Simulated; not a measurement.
# In2Sb4S8Br2, r2SCAN: a self-consistent calculation at fixed positions

Program: an electronic-structure code (development build), plane waves with its own PAW datasets. The cell is a known structure type with other elements put in, at an estimated volume. It was generated, and needn't be a real material.

## Input

Lengths are in Å, energies in eV and positions fractional. Keys for the starting density, mixing and convergence are left out.

```yaml
crystal:
  lattice:
    - [0.0, 3.871792, 0.0]
    - [9.989565, -1.935896, 0.0]
    - [-4.614971, 1.935896, -10.21542]
  atoms:
    - { symbol: In, position: [0.16236, 0.88522, 0.5605] }
    - { symbol: In, position: [0.83764, 0.11478, 0.4395] }
    - { symbol: Sb, position: [0.45245, 0.68286, 0.77796] }
    - { symbol: Sb, position: [0.54755, 0.31714, 0.22204] }
    - { symbol: Sb, position: [0.79851, 0.69173, 0.09471] }
    - { symbol: Sb, position: [0.20149, 0.30827, 0.90529] }
    - { symbol: S, position: [0.18214, 0.49788, 0.1336] }
    - { symbol: S, position: [0.81786, 0.50212, 0.8664] }
    - { symbol: S, position: [0.40261, 0.82457, 0.01935] }
    - { symbol: S, position: [0.59739, 0.17543, 0.98065] }
    - { symbol: S, position: [0.03729, 0.85728, 0.7827] }
    - { symbol: S, position: [0.96271, 0.14272, 0.2173] }
    - { symbol: Br, position: [0.60543, 0.68056, 0.4697] }
    - { symbol: Br, position: [0.39457, 0.31944, 0.5303] }
    - { symbol: S, position: [0.28816, 0.92494, 0.34862] }
    - { symbol: S, position: [0.71184, 0.07506, 0.65138] }
kpoints:
  mp_grid: { grid: [5, 2, 2], shift: [0.5, 0.5, 0.0] }
magnetization:
  spin_polarized: false
scf:
  occupations: { method: gaussian, width: 0.0734 }
  lower_state_search: "off"
hamiltonian:
  pseudopotentials: { kind: paw }
  xc: r2scan
basis:
  ecutwfc: 500
```

## Result

- Free energy: -50060.6670 eV per cell, -3128.7917 eV per atom (its zero depends on the PAW datasets)
- Energy extrapolated to zero smearing: -50060.6670 eV per cell
- Valence electrons: 148
- k-points at the start of the run: 10
- Spin: not polarised

Electrons near each atom are the smooth valence density's integral over a sphere (radii in Å: In 1.40, Sb 1.40, S 1.32, Br 1.40). The spheres may overlap, only waves up to 11 Å⁻¹ are summed, and the values aren't ionic charges.

| Atom | Electrons |
|---|---|
| In 1 | 11.40 |
| In 2 | 11.40 |
| Sb 3 | 12.92 |
| Sb 4 | 12.92 |
| Sb 5 | 12.89 |
| Sb 6 | 12.89 |
| S 7 | 5.31 |
| S 8 | 5.31 |
| S 9 | 5.30 |
| S 10 | 5.30 |
| S 11 | 5.30 |
| S 12 | 5.30 |
| Br 13 | 6.14 |
| Br 14 | 6.14 |
| S 15 | 5.34 |
| S 16 | 5.34 |

Long-wave Fourier components of the smooth valence density, as its integral over the cell times exp(-iG·r), in electrons:

| h k l | d, Å | Re | Im |
|---|---|---|---|
| 0 0 1 | 10.215 | 7.19 | 0.00 |
| 0 1 0 | 9.104 | 2.07 | 0.00 |
| 0 1 -1 | 8.841 | -11.1 | 0.00 |
| 0 1 1 | 5.726 | -41.0 | 0.00 |
| 0 1 -2 | 5.531 | -3.90 | 0.00 |
| 0 0 2 | 5.108 | 7.54 | 0.00 |
| 0 2 -1 | 4.991 | -14.1 | 0.00 |
| 0 2 0 | 4.552 | -28.9 | 0.00 |
| 0 2 -2 | 4.420 | -1.33 | 0.00 |
| 0 1 2 | 3.832 | 22.6 | 0.00 |
| 1 0 0 | 3.782 | -8.28 | 0.00 |
| 1 -1 1 | 3.782 | -8.28 | 0.00 |
| 0 1 -3 | 3.733 | -20.2 | 0.00 |
| 1 0 1 | 3.668 | 12.0 | 0.00 |

This state isn't known to be the ground state.
